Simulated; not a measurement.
# Eu6Os6, PBE: a self-consistent calculation at fixed positions

Program: an electronic-structure code (development build), plane waves with its own PAW datasets. The cell is disordered. It was generated, and needn't be a real material.

## Input

Lengths are in Å, energies in eV and positions fractional. Keys for the starting density, mixing and convergence are left out.

```yaml
crystal:
  lattice:
    - [7.452401, -0.340521, 0.536685]
    - [-0.59274, 6.229694, 0.551653]
    - [0.544295, -0.452813, 7.396189]
  atoms:
    - { symbol: Eu, position: [0.800143, 0.085614, 0.236233] }
    - { symbol: Eu, position: [0.17453, 0.355415, 0.924805] }
    - { symbol: Eu, position: [0.296616, 0.869828, 0.769467] }
    - { symbol: Os, position: [0.116879, 0.934435, 0.399233] }
    - { symbol: Os, position: [0.296403, 0.617421, 0.238025] }
    - { symbol: Eu, position: [0.636075, 0.394285, 0.865396] }
    - { symbol: Eu, position: [0.998123, 0.400916, 0.534706] }
    - { symbol: Eu, position: [0.430454, 0.277561, 0.46289] }
    - { symbol: Os, position: [0.423494, 0.028609, 0.118065] }
    - { symbol: Os, position: [0.642806, 0.712218, 0.50779] }
    - { symbol: Os, position: [0.906243, 0.66821, 0.0701] }
    - { symbol: Os, position: [0.895132, 0.832488, 0.727581] }
kpoints:
  mp_grid: { grid: [3, 3, 3], shift: [0.5, 0.5, 0.5] }
magnetization:
  spin_polarized: false
scf:
  occupations: { method: fermi_dirac }
  lower_state_search: "off"
hamiltonian:
  pseudopotentials: { kind: paw }
  xc: pbe
basis:
  ecutwfc: 420
```

## Result

- Free energy: -120856.1069 eV per cell, -10071.3422 eV per atom (its zero depends on the PAW datasets)
- Energy extrapolated to zero smearing: -120853.6823 eV per cell
- Valence electrons: 198
- k-points at the start of the run: 14
- Spin: not polarised

Electrons near each atom are the smooth valence density's integral over a sphere (radii in Å: Eu 1.40, Os 1.40). The spheres may overlap, only waves up to 11 Å⁻¹ are summed, and the values aren't ionic charges.

| Atom | Electrons |
|---|---|
| Eu 1 | 14.78 |
| Eu 2 | 14.79 |
| Eu 3 | 14.74 |
| Os 4 | 14.49 |
| Os 5 | 14.47 |
| Eu 6 | 14.74 |
| Eu 7 | 14.74 |
| Eu 8 | 14.82 |
| Os 9 | 14.56 |
| Os 10 | 14.41 |
| Os 11 | 14.40 |
| Os 12 | 14.46 |

Long-wave Fourier components of the smooth valence density, as its integral over the cell times exp(-iG·r), in electrons:

| h k l | d, Å | Re | Im |
|---|---|---|---|
| 0 0 1 | 7.343 | -6.12 | -6.10 |
| 1 0 0 | 7.328 | 6.85 | -10.4 |
| 0 1 0 | 6.221 | 0.69 | 10.4 |
| 1 0 1 | 5.630 | -7.07 | 2.98 |
| 1 -1 0 | 5.101 | 2.39 | -18.0 |
| 0 1 1 | 4.844 | -7.50 | -15.7 |
| 1 0 -1 | 4.834 | 2.99 | -6.80 |
| 0 1 -1 | 4.655 | -0.06 | 9.58 |
| 1 1 0 | 4.451 | -7.54 | 8.86 |
| 1 -1 1 | 4.338 | -0.23 | 4.41 |
| 1 -1 -1 | 4.054 | -31.9 | -15.8 |
| 1 1 1 | 4.028 | 8.77 | 1.45 |
| 0 0 2 | 3.671 | 4.46 | 6.82 |
| 2 0 0 | 3.664 | -5.41 | 15.3 |

This state isn't known to be the ground state.
